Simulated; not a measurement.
# Sr2F12Pb2, a composed functional: a self-consistent calculation at fixed positions

Program: an electronic-structure code (development build), plane waves with its own PAW datasets. The cell is strained, with displaced atoms. It was generated, and needn't be a real material.

## Input

Lengths are in Å, energies in eV and positions fractional. Keys for the starting density, mixing and convergence are left out.

```yaml
crystal:
  lattice:
    - [5.314464, 0.033048, 0.003076]
    - [0.033048, 5.179358, -0.144354]
    - [0.00529, -0.248256, 9.352909]
  atoms:
    - { symbol: Sr, position: [0.984247, 0.031977, 0.008131] }
    - { symbol: Sr, position: [0.985149, 0.998032, 0.476554] }
    - { symbol: F, position: [0.219461, 0.215587, 0.256656] }
    - { symbol: F, position: [0.791039, 0.201662, 0.74594] }
    - { symbol: F, position: [0.825131, 0.833036, 0.260651] }
    - { symbol: F, position: [0.177028, 0.800404, 0.748702] }
    - { symbol: F, position: [0.807884, 0.799157, 0.742235] }
    - { symbol: F, position: [0.200394, 0.794382, 0.239853] }
    - { symbol: F, position: [0.209697, 0.197811, 0.750251] }
    - { symbol: F, position: [0.798959, 0.214993, 0.261848] }
    - { symbol: F, position: [0.003283, 0.491554, 0.499133] }
    - { symbol: F, position: [0.493706, 0.029389, 0.007703] }
    - { symbol: F, position: [0.505962, 0.485127, 0.997585] }
    - { symbol: F, position: [0.503391, 0.502314, 0.50921] }
    - { symbol: Pb, position: [0.499309, 0.50723, 0.254325] }
    - { symbol: Pb, position: [0.514481, 0.486497, 0.766361] }
kpoints:
  mp_grid: { grid: [4, 4, 2], shift: [0.5, 0.5, 0.0] }
magnetization:
  spin_polarized: false
scf:
  occupations: { method: gaussian, width: 0.0248 }
  lower_state_search: "off"
hamiltonian:
  pseudopotentials: { kind: paw }
  xc: { exchange: { rpw86: 0.12, pbe: 0.88 }, correlation: pbe }
basis:
  ecutwfc: 420
```

## Result

- Free energy: -40642.1440 eV per cell, -2540.1340 eV per atom (its zero depends on the PAW datasets)
- Energy extrapolated to zero smearing: -40642.1420 eV per cell
- Valence electrons: 132
- k-points at the start of the run: 16
- Spin: not polarised

Electrons near each atom are the smooth valence density's integral over a sphere (radii in Å: Sr 1.40, F 0.96, Pb 1.40). The spheres may overlap, only waves up to 11 Å⁻¹ are summed, and the values aren't ionic charges.

| Atom | Electrons |
|---|---|
| Sr 1 | 7.88 |
| Sr 2 | 7.96 |
| F 3 | 6.67 |
| F 4 | 6.67 |
| F 5 | 6.65 |
| F 6 | 6.57 |
| F 7 | 6.60 |
| F 8 | 6.65 |
| F 9 | 6.62 |
| F 10 | 6.66 |
| F 11 | 6.61 |
| F 12 | 6.64 |
| F 13 | 6.66 |
| F 14 | 6.61 |
| Pb 15 | 11.80 |
| Pb 16 | 11.84 |

Long-wave Fourier components of the smooth valence density, as its integral over the cell times exp(-iG·r), in electrons:

| h k l | d, Å | Re | Im |
|---|---|---|---|
| 0 0 1 | 9.342 | -0.40 | -1.63 |
| 1 0 0 | 5.314 | -3.55 | 1.92 |
| 0 1 0 | 5.173 | -4.37 | -4.66 |
| 0 0 2 | 4.671 | -32.3 | 3.28 |
| 0 1 -1 | 4.634 | 11.5 | -0.70 |
| 1 0 1 | 4.622 | -16.0 | -2.40 |
| 1 0 -1 | 4.616 | -12.8 | -0.15 |
| 0 1 1 | 4.425 | 12.2 | -4.21 |
| 1 1 0 | 3.731 | 34.2 | 4.24 |
| 1 -1 0 | 3.684 | 32.7 | -2.55 |
| 0 1 -2 | 3.565 | -0.28 | -0.72 |
| 1 0 2 | 3.511 | -0.62 | 0.89 |
| 1 1 -1 | 3.511 | 0.58 | 1.38 |
| 1 0 -2 | 3.506 | 1.92 | 0.48 |

This state isn't known to be the ground state.
